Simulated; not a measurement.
# Nb4Sb8Ni4, r2SCAN +U: a self-consistent calculation at fixed positions

Program: an electronic-structure code (development build), plane waves with its own PAW datasets. The cell is a known structure type with other elements put in, at an estimated volume. It was generated, and needn't be a real material.

## Input

Lengths are in Å, energies in eV and positions fractional. Keys for the starting density, mixing and convergence are left out.

```yaml
crystal:
  lattice:
    - [6.028587, 0.0, 0.0]
    - [0.0, 3.762507, 0.0]
    - [0.0, 0.0, 13.394955]
  atoms:
    - { symbol: Nb, position: [0.009, 0.25, 0.1711] }
    - { symbol: Nb, position: [0.491, 0.75, 0.6711] }
    - { symbol: Nb, position: [0.509, 0.25, 0.3289] }
    - { symbol: Nb, position: [0.991, 0.75, 0.8289] }
    - { symbol: Sb, position: [0.1472, 0.25, 0.6907] }
    - { symbol: Sb, position: [0.3528, 0.75, 0.1907] }
    - { symbol: Sb, position: [0.6472, 0.25, 0.8093] }
    - { symbol: Sb, position: [0.8528, 0.75, 0.3093] }
    - { symbol: Ni, position: [0.0213, 0.25, 0.4128] }
    - { symbol: Ni, position: [0.4787, 0.75, 0.9128] }
    - { symbol: Ni, position: [0.5213, 0.25, 0.0872] }
    - { symbol: Ni, position: [0.9787, 0.75, 0.5872] }
    - { symbol: Sb, position: [0.195, 0.25, 0.9632] }
    - { symbol: Sb, position: [0.305, 0.75, 0.4632] }
    - { symbol: Sb, position: [0.695, 0.25, 0.5368] }
    - { symbol: Sb, position: [0.805, 0.75, 0.0368] }
kpoints:
  mp_grid: { grid: [3, 5, 2], shift: [0.0, 0.5, 0.5] }
magnetization:
  spin_polarized: false
scf:
  occupations: { method: fermi_dirac }
  lower_state_search: "off"
hamiltonian:
  pseudopotentials: { kind: paw }
  xc: r2scan
  hubbard:
    projectors: all-electron-ortho-atomic
    sites:
      - { species: Nb, l: d, u_eff: 1.61 }
      - { species: Ni, l: d, u_eff: 2.81 }
basis:
  ecutwfc: 500
```

## Result

- Free energy: -93619.5379 eV per cell, -5851.2211 eV per atom (its zero depends on the PAW datasets)
- Energy extrapolated to zero smearing: -93619.4412 eV per cell
- Valence electrons: 244
- k-points at the start of the run: 6
- Spin: not polarised

Electrons near each atom are the smooth valence density's integral over a sphere (radii in Å: Nb 1.40, Sb 1.40, Ni 1.38). The spheres may overlap, only waves up to 11 Å⁻¹ are summed, and the values aren't ionic charges.

| Atom | Electrons |
|---|---|
| Nb 1 | 11.34 |
| Nb 2 | 11.34 |
| Nb 3 | 11.34 |
| Nb 4 | 11.34 |
| Sb 5 | 13.39 |
| Sb 6 | 13.39 |
| Sb 7 | 13.39 |
| Sb 8 | 13.39 |
| Ni 9 | 17.82 |
| Ni 10 | 17.82 |
| Ni 11 | 17.82 |
| Ni 12 | 17.82 |
| Sb 13 | 13.29 |
| Sb 14 | 13.29 |
| Sb 15 | 13.29 |
| Sb 16 | 13.29 |

Eigenvalues of the Hubbard occupation matrices (for one spin):

- Nb 1 4d: 0.35 0.42 0.48 0.51 0.52
- Nb 2 4d: 0.35 0.42 0.48 0.51 0.52
- Nb 3 4d: 0.35 0.42 0.48 0.51 0.52
- Nb 4 4d: 0.35 0.42 0.48 0.51 0.52
- Ni 9 3d: 0.82 0.88 0.92 0.94 0.96
- Ni 10 3d: 0.82 0.88 0.92 0.94 0.96
- Ni 11 3d: 0.82 0.88 0.92 0.94 0.96
- Ni 12 3d: 0.82 0.88 0.92 0.94 0.96

Long-wave Fourier components of the smooth valence density, as its integral over the cell times exp(-iG·r), in electrons:

| h k l | d, Å | Re | Im |
|---|---|---|---|
| 0 0 2 | 6.697 | 14.9 | 0.00 |
| 1 0 1 | 5.497 | -30.3 | 0.00 |
| 1 0 -1 | 5.497 | -30.3 | 0.00 |
| 1 0 2 | 4.481 | 0.20 | 0.00 |
| 1 0 -2 | 4.481 | -0.20 | 0.00 |
| 0 1 1 | 3.622 | -12.2 | 0.00 |
| 0 1 -1 | 3.622 | 12.2 | 0.00 |
| 1 0 3 | 3.588 | 4.74 | 0.00 |
| 1 0 -3 | 3.588 | 4.74 | 0.00 |
| 0 0 4 | 3.349 | -19.3 | 0.00 |
| 1 1 1 | 3.105 | -17.2 | 0.00 |
| 1 1 -1 | 3.105 | -17.2 | 0.00 |
| 1 -1 1 | 3.105 | 17.2 | 0.00 |
| 1 -1 -1 | 3.105 | 17.2 | 0.00 |

This state isn't known to be the ground state.
